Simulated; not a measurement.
# Cd4Mg4S, r2SCAN: a self-consistent calculation at fixed positions

Program: an electronic-structure code (development build), plane waves with its own PAW datasets. The cell is a crystal's, with a point defect. It was generated, and needn't be a real material.

## Input

Lengths are in Å, energies in eV and positions fractional. Keys for the starting density, mixing and convergence are left out.

```yaml
crystal:
  lattice:
    - [5.208116, 3.49988, 0.087371]
    - [-5.147549, 3.405943, -0.025355]
    - [0.059425, 0.050705, 5.651802]
  atoms:
    - { symbol: Cd, position: [0.636747, 0.362859, 0.166549] }
    - { symbol: Cd, position: [0.134764, 0.865274, 0.191033] }
    - { symbol: Cd, position: [0.881845, 0.106764, 0.840533] }
    - { symbol: Cd, position: [0.378418, 0.623219, 0.83343] }
    - { symbol: Mg, position: [0.402376, 0.126953, 0.687252] }
    - { symbol: Mg, position: [0.84612, 0.610208, 0.674687] }
    - { symbol: Mg, position: [0.092849, 0.356622, 0.318518] }
    - { symbol: Mg, position: [0.613858, 0.896228, 0.349012] }
    - { symbol: S, position: [0.792084, 0.809607, 0.018613] }
kpoints:
  mp_grid: { grid: [3, 3, 3], shift: [0.0, 0.0, 0.5] }
magnetization:
  spin_polarized: false
scf:
  occupations: { method: methfessel_paxton, width: 0.019 }
  lower_state_search: "off"
hamiltonian:
  pseudopotentials: { kind: paw }
  xc: r2scan
basis:
  ecutwfc: 500
```

## Result

- Free energy: -41681.6616 eV per cell, -4631.2957 eV per atom (its zero depends on the PAW datasets)
- Energy extrapolated to zero smearing: -41681.6616 eV per cell
- Valence electrons: 126
- k-points at the start of the run: 14
- Spin: not polarised

Electrons near each atom are the smooth valence density's integral over a sphere (radii in Å: Cd 1.40, Mg 1.40, S 1.32). The spheres may overlap, only waves up to 11 Å⁻¹ are summed, and the values aren't ionic charges.

| Atom | Electrons |
|---|---|
| Cd 1 | 18.74 |
| Cd 2 | 18.86 |
| Cd 3 | 19.23 |
| Cd 4 | 18.71 |
| Mg 5 | 8.76 |
| Mg 6 | 8.88 |
| Mg 7 | 8.75 |
| Mg 8 | 8.97 |
| S 9 | 6.21 |

Long-wave Fourier components of the smooth valence density, as its integral over the cell times exp(-iG·r), in electrons:

| h k l | d, Å | Re | Im |
|---|---|---|---|
| 1 0 0 | 5.791 | 0.13 | 7.56 |
| 0 1 0 | 5.698 | 4.01 | 3.35 |
| 0 0 1 | 5.650 | 22.0 | -1.33 |
| 1 -1 0 | 5.176 | -0.07 | 0.54 |
| 1 0 1 | 4.099 | 0.24 | -0.99 |
| 0 1 1 | 4.018 | -1.21 | 0.30 |
| 0 1 -1 | 4.006 | 1.24 | 3.01 |
| 1 0 -1 | 3.991 | 2.43 | 7.29 |
| 1 -1 1 | 3.858 | -22.0 | 9.19 |
| 1 -1 -1 | 3.777 | 30.9 | -5.26 |
| 1 1 0 | 3.452 | 26.9 | 0.33 |
| 2 -1 0 | 3.109 | 5.32 | 6.59 |
| 1 -2 0 | 3.065 | 1.31 | -0.28 |
| 1 1 1 | 2.969 | 34.2 | 1.49 |

This state isn't known to be the ground state.
